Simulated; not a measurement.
# Ag2Zr2, a composed functional: a self-consistent calculation at fixed positions

Program: an electronic-structure code (development build), plane waves with its own PAW datasets. The cell is strained, with displaced atoms. It was generated, and needn't be a real material.

## Input

Lengths are in Å, energies in eV and positions fractional. Keys for the starting density, mixing and convergence are left out.

```yaml
crystal:
  lattice:
    - [3.562913, 0.056701, -0.014602]
    - [0.056701, 3.527299, 0.001252]
    - [-0.027802, 0.002384, 6.772309]
  atoms:
    - { symbol: Ag, position: [0.958898, 0.474059, 0.103645] }
    - { symbol: Ag, position: [0.558411, 0.023437, 0.920103] }
    - { symbol: Zr, position: [0.993793, 0.51623, 0.67586] }
    - { symbol: Zr, position: [0.534981, 0.081816, 0.350854] }
kpoints:
  mp_grid: { grid: [3, 3, 2], shift: [0, 0, 0] }
magnetization:
  spin_polarized: false
scf:
  occupations: { method: fermi_dirac, width: 0.0656 }
hamiltonian:
  pseudopotentials: { kind: paw }
  xc:
    exchange: hjs_pbesol
    correlation: pbesol
    exx: { coeff: 0.186, omega: 0.161 }
basis:
  ecutwfc: 420
```

## Result

The hybrid ran on the mesh above. Its free energy and density were then corrected to a 5×5×3 mesh, by adding the change that a PBEsol run showed between the two meshes.

- Free energy: -23359.8202 eV per cell, -5839.9551 eV per atom (its zero depends on the PAW datasets)
- Valence electrons: 62
- k-points at the start of the run: 10
- Spin: not polarised

Electrons near each atom are the smooth valence density's integral over a sphere (radii in Å: Ag 1.40, Zr 1.40). The spheres may overlap, only waves up to 11 Å⁻¹ are summed, and the values aren't ionic charges.

| Atom | Electrons |
|---|---|
| Ag 1 | 18.32 |
| Ag 2 | 18.30 |
| Zr 3 | 9.82 |
| Zr 4 | 9.84 |

Long-wave Fourier components of the smooth valence density, as its integral over the cell times exp(-iG·r), in electrons:

| h k l | d, Å | Re | Im |
|---|---|---|---|
| 0 0 1 | 6.772 | 18.4 | -1.27 |
| 1 0 0 | 3.562 | 0.62 | 10.5 |
| 0 1 0 | 3.526 | -0.83 | -7.06 |
| 0 0 2 | 3.386 | 5.13 | -0.66 |
| 1 0 -1 | 3.163 | -0.49 | 9.14 |
| 1 0 1 | 3.142 | 0.77 | 2.58 |
| 0 1 1 | 3.129 | -2.66 | 2.47 |
| 0 1 -1 | 3.126 | 4.01 | -6.17 |
| 1 1 0 | 2.547 | -27.7 | 4.30 |
| 1 -1 0 | 2.466 | -29.7 | -0.61 |
| 1 0 -2 | 2.464 | -2.58 | 28.4 |
| 1 0 2 | 2.444 | -5.31 | -23.4 |
| 0 1 2 | 2.443 | 6.39 | 25.1 |
| 0 1 -2 | 2.441 | 2.23 | -26.9 |

This state isn't known to be the ground state.
